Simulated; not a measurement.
# Cd3Au4Eu4, r2SCAN: a self-consistent calculation at fixed positions

Program: an electronic-structure code (development build), plane waves with its own PAW datasets. The cell is a crystal's, with a point defect. It was generated, and needn't be a real material.

## Input

Lengths are in Å, energies in eV and positions fractional. Keys for the starting density, mixing and convergence are left out.

```yaml
crystal:
  lattice:
    - [7.630674, 0.006416, -0.00211]
    - [0.003828, 4.575803, 0.006307]
    - [-0.002455, 0.012298, 8.888407]
  atoms:
    - { symbol: Cd, position: [0.141732, 0.25665, 0.057054] }
    - { symbol: Cd, position: [0.646423, 0.261367, 0.442838] }
    - { symbol: Cd, position: [0.852657, 0.737923, 0.931506] }
    - { symbol: Au, position: [0.269439, 0.257181, 0.374887] }
    - { symbol: Au, position: [0.234681, 0.761394, 0.876829] }
    - { symbol: Au, position: [0.753854, 0.254099, 0.129026] }
    - { symbol: Au, position: [0.740513, 0.759678, 0.624675] }
    - { symbol: Eu, position: [0.028605, 0.24053, 0.68885] }
    - { symbol: Eu, position: [0.47333, 0.73096, 0.177685] }
    - { symbol: Eu, position: [0.52756, 0.22226, 0.807887] }
    - { symbol: Eu, position: [0.96334, 0.753159, 0.32149] }
kpoints:
  mp_grid: { grid: [3, 4, 2], shift: [0.0, 0.0, 0.5] }
magnetization:
  spin_polarized: false
scf:
  occupations: { method: fermi_dirac }
  lower_state_search: standard
hamiltonian:
  pseudopotentials: { kind: paw }
  xc: r2scan
basis:
  ecutwfc: 500
```

## Result

- Free energy: -112556.0944 eV per cell, -10232.3722 eV per atom (its zero depends on the PAW datasets)
- Energy extrapolated to zero smearing: -112555.7822 eV per cell
- Valence electrons: 204
- k-points at the start of the run: 12
- Spin: not polarised

Electrons near each atom are the smooth valence density's integral over a sphere (radii in Å: Cd 1.40, Au 1.40, Eu 1.40). The spheres may overlap, only waves up to 11 Å⁻¹ are summed, and the values aren't ionic charges.

| Atom | Electrons |
|---|---|
| Cd 1 | 18.75 |
| Cd 2 | 18.77 |
| Cd 3 | 18.76 |
| Au 4 | 17.80 |
| Au 5 | 17.87 |
| Au 6 | 17.86 |
| Au 7 | 17.87 |
| Eu 8 | 14.64 |
| Eu 9 | 14.64 |
| Eu 10 | 14.63 |
| Eu 11 | 14.64 |

Long-wave Fourier components of the smooth valence density, as its integral over the cell times exp(-iG·r), in electrons:

| h k l | d, Å | Re | Im |
|---|---|---|---|
| 0 0 1 | 8.888 | 16.8 | -4.92 |
| 1 0 0 | 7.631 | 10.3 | 16.3 |
| 1 0 -1 | 5.791 | 16.3 | -20.2 |
| 1 0 1 | 5.788 | 6.97 | -8.48 |
| 0 1 0 | 4.576 | -0.50 | -16.5 |
| 0 0 2 | 4.444 | 1.18 | 12.0 |
| 0 1 1 | 4.073 | -16.1 | 20.9 |
| 0 1 -1 | 4.064 | 14.9 | 9.07 |
| 1 1 0 | 3.927 | -13.0 | 9.94 |
| 1 -1 0 | 3.921 | 12.9 | -11.3 |
| 1 0 -2 | 3.841 | -17.8 | 9.84 |
| 1 0 2 | 3.839 | 30.9 | 3.78 |
| 2 0 0 | 3.815 | -24.2 | -14.4 |
| 1 1 1 | 3.595 | 3.49 | -19.6 |

This state isn't known to be the ground state.
